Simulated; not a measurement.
# S8SnMo6, PBE: a self-consistent calculation at fixed positions

Program: an electronic-structure code (development build), plane waves with its own PAW datasets. The cell is strained, with displaced atoms. It was generated, and needn't be a real material.

## Input

Lengths are in Å, energies in eV and positions fractional. Keys for the starting density, mixing and convergence are left out.

```yaml
crystal:
  lattice:
    - [6.735924, 0.033639, -0.02641]
    - [0.068912, 6.680157, -0.009664]
    - [0.00904, 0.025448, 6.726623]
  atoms:
    - { symbol: S, position: [0.370212, 0.126169, 0.749395] }
    - { symbol: S, position: [0.755817, 0.380295, 0.122039] }
    - { symbol: S, position: [0.126576, 0.754658, 0.393893] }
    - { symbol: S, position: [0.627545, 0.86892, 0.248887] }
    - { symbol: S, position: [0.250011, 0.629765, 0.866698] }
    - { symbol: S, position: [0.873949, 0.255976, 0.620959] }
    - { symbol: S, position: [0.246182, 0.237444, 0.244422] }
    - { symbol: S, position: [0.766037, 0.749659, 0.7608] }
    - { symbol: Sn, position: [0.994038, 0.998358, 0.008597] }
    - { symbol: Mo, position: [0.235663, 0.400523, 0.567134] }
    - { symbol: Mo, position: [0.541917, 0.218002, 0.428355] }
    - { symbol: Mo, position: [0.415688, 0.560795, 0.22793] }
    - { symbol: Mo, position: [0.776162, 0.568863, 0.430398] }
    - { symbol: Mo, position: [0.449928, 0.772203, 0.587105] }
    - { symbol: Mo, position: [0.582693, 0.441163, 0.76168] }
kpoints:
  mp_grid: { grid: [3, 3, 3], shift: [0.5, 0.5, 0.5] }
magnetization:
  spin_polarized: false
scf:
  occupations: { method: fermi_dirac }
  lower_state_search: "off"
hamiltonian:
  pseudopotentials: { kind: paw }
  xc: pbe
basis:
  ecutwfc: 420
```

## Result

- Free energy: -42985.6674 eV per cell, -2865.7112 eV per atom (its zero depends on the PAW datasets)
- Energy extrapolated to zero smearing: -42985.5243 eV per cell
- Valence electrons: 146
- k-points at the start of the run: 14
- Spin: not polarised

Electrons near each atom are the smooth valence density's integral over a sphere (radii in Å: S 1.32, Sn 1.40, Mo 1.40). The spheres may overlap, only waves up to 11 Å⁻¹ are summed, and the values aren't ionic charges.

| Atom | Electrons |
|---|---|
| S 1 | 5.45 |
| S 2 | 5.33 |
| S 3 | 5.32 |
| S 4 | 5.36 |
| S 5 | 5.36 |
| S 6 | 5.39 |
| S 7 | 5.52 |
| S 8 | 5.45 |
| Sn 9 | 11.90 |
| Mo 10 | 12.84 |
| Mo 11 | 12.81 |
| Mo 12 | 12.64 |
| Mo 13 | 12.72 |
| Mo 14 | 12.73 |
| Mo 15 | 12.81 |

Long-wave Fourier components of the smooth valence density, as the integral over the cell of the density times exp(-iG·r), in electrons:

| h k l | d, Å | Re | Im |
|---|---|---|---|
| 1 0 0 | 6.735 | -28.5 | -0.45 |
| 0 0 1 | 6.727 | -29.1 | 0.91 |
| 0 1 0 | 6.680 | -27.3 | -1.28 |
| 1 1 0 | 4.779 | 16.5 | -0.85 |
| 1 0 -1 | 4.766 | 19.2 | 2.49 |
| 1 0 1 | 4.753 | 21.0 | -0.26 |
| 0 1 1 | 4.745 | 19.2 | 1.58 |
| 0 1 -1 | 4.734 | 17.1 | 3.11 |
| 1 -1 0 | 4.707 | 19.7 | -1.60 |
| 1 1 -1 | 3.896 | 14.7 | -0.02 |
| 1 1 1 | 3.896 | 23.6 | 0.49 |
| 1 -1 -1 | 3.863 | 11.9 | 2.36 |
| 1 -1 1 | 3.850 | 11.8 | 1.85 |
| 2 0 0 | 3.368 | 2.47 | 3.44 |

This state isn't known to be the ground state.
